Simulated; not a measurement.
# Cm2Cl6, PBE: a self-consistent calculation at fixed positions

Program: an electronic-structure code (development build), plane waves with its own PAW datasets. The cell is disordered. It was generated, and needn't be a real material.

## Input

Lengths are in Å, energies in eV and positions fractional. Keys for the starting density, mixing and convergence are left out.

```yaml
crystal:
  lattice:
    - [6.360868, 0.233968, 1.006988]
    - [-0.378014, 6.168899, 0.891293]
    - [0.433537, -1.414824, 5.571769]
  atoms:
    - { symbol: Cm, position: [0.775816, 0.870096, 0.009308] }
    - { symbol: Cm, position: [0.448343, 0.374502, 0.02348] }
    - { symbol: Cl, position: [0.099821, 0.254415, 0.707081] }
    - { symbol: Cl, position: [0.157079, 0.004078, 0.275879] }
    - { symbol: Cl, position: [0.343414, 0.855482, 0.809595] }
    - { symbol: Cl, position: [0.870501, 0.428711, 0.239531] }
    - { symbol: Cl, position: [0.14037, 0.632068, 0.494197] }
    - { symbol: Cl, position: [0.743776, 0.114677, 0.545049] }
kpoints:
  mp_grid: { grid: [3, 3, 3], shift: [0.5, 0.0, 0.0] }
magnetization:
  spin_polarized: false
scf:
  occupations: { method: fermi_dirac }
  lower_state_search: "off"
hamiltonian:
  pseudopotentials: { kind: paw }
  xc: pbe
basis:
  ecutwfc: 420
```

## Result

- Free energy: -38861.5321 eV per cell, -4857.6915 eV per atom (its zero depends on the PAW datasets)
- Energy extrapolated to zero smearing: -38860.6311 eV per cell
- Valence electrons: 78
- k-points at the start of the run: 14
- Spin: not polarised

Electrons near each atom are the smooth valence density's integral over a sphere (radii in Å: Cm 1.40, Cl 1.28). The spheres may overlap, only waves up to 11 Å⁻¹ are summed, and the values aren't ionic charges.

| Atom | Electrons |
|---|---|
| Cm 1 | 15.29 |
| Cm 2 | 15.28 |
| Cl 3 | 6.11 |
| Cl 4 | 6.11 |
| Cl 5 | 6.10 |
| Cl 6 | 6.12 |
| Cl 7 | 6.11 |
| Cl 8 | 6.16 |

Long-wave Fourier components of the smooth valence density, as its integral over the cell times exp(-iG·r), in electrons:

| h k l | d, Å | Re | Im |
|---|---|---|---|
| 1 0 0 | 6.290 | 0.86 | 2.13 |
| 0 1 0 | 6.206 | 4.32 | -3.35 |
| 0 0 1 | 5.593 | 17.2 | -2.01 |
| 1 0 1 | 4.721 | -10.7 | 4.40 |
| 1 1 0 | 4.468 | 1.38 | 12.6 |
| 0 1 -1 | 4.406 | 0.42 | -1.99 |
| 1 -1 0 | 4.368 | 9.28 | 3.24 |
| 0 1 1 | 3.942 | -1.09 | 6.41 |
| 1 -1 1 | 3.905 | 14.7 | -5.77 |
| 1 0 -1 | 3.791 | -18.3 | 10.2 |
| 1 1 1 | 3.625 | -3.87 | 9.11 |
| 1 1 -1 | 3.371 | -4.67 | 12.4 |
| 2 0 0 | 3.145 | -8.03 | 5.51 |
| 1 -1 -1 | 3.114 | 29.1 | 0.42 |

This state isn't known to be the ground state.
